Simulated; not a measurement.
# LaAs, r2SCAN: a self-consistent calculation at fixed positions

Program: an electronic-structure code (development build), plane waves with its own PAW datasets. The cell is a known structure type with other elements put in, at an estimated volume. It was generated, and needn't be a real material.

## Input

Lengths are in Å, energies in eV and positions fractional. Keys for the starting density, mixing and convergence are left out.

```yaml
crystal:
  lattice:
    - [0.0, 3.069807, 3.069807]
    - [3.069807, 0.0, 3.069807]
    - [3.069807, 3.069807, 0.0]
  atoms:
    - { symbol: La, position: [0.0, 0.0, 0.0] }
    - { symbol: As, position: [0.5, 0.5, 0.5] }
kpoints:
  mp_grid: { grid: [5, 5, 5], shift: [0.0, 0.0, 0.0] }
magnetization:
  spin_polarized: false
scf:
  occupations: { method: cold, width: 0.0793 }
  lower_state_search: "off"
hamiltonian:
  pseudopotentials: { kind: paw }
  xc: r2scan
basis:
  ecutwfc: 500
```

## Result

- Free energy: -11132.9004 eV per cell, -5566.4502 eV per atom (its zero depends on the PAW datasets)
- Energy extrapolated to zero smearing: -11132.9002 eV per cell
- Valence electrons: 26
- k-points at the start of the run: 10
- Spin: not polarised

Electrons near each atom are the smooth valence density's integral over a sphere (radii in Å: La 1.40, As 1.40). The spheres may overlap, only waves up to 11 Å⁻¹ are summed, and the values aren't ionic charges.

| Atom | Electrons |
|---|---|
| La 1 | 8.13 |
| As 2 | 14.25 |

Long-wave Fourier components of the smooth valence density, as its integral over the cell times exp(-iG·r), in electrons:

| h k l | d, Å | Re | Im |
|---|---|---|---|
| 0 0 1 | 3.545 | -6.16 | 0.00 |
| 0 1 0 | 3.545 | -6.16 | 0.00 |
| 1 0 0 | 3.545 | -6.16 | 0.00 |
| 1 1 1 | 3.545 | -6.16 | 0.00 |
| 0 1 1 | 3.070 | 14.4 | 0.00 |
| 1 0 1 | 3.070 | 14.4 | 0.00 |
| 1 1 0 | 3.070 | 14.4 | 0.00 |
| 0 1 -1 | 2.171 | 9.58 | 0.00 |
| 1 0 -1 | 2.171 | 9.58 | 0.00 |
| 1 1 2 | 2.171 | 9.58 | 0.00 |
| 1 -1 0 | 2.171 | 9.58 | 0.00 |
| 1 2 1 | 2.171 | 9.58 | 0.00 |
| 2 1 1 | 2.171 | 9.58 | 0.00 |
| 0 1 2 | 1.851 | -5.46 | 0.00 |

This state isn't known to be the ground state.
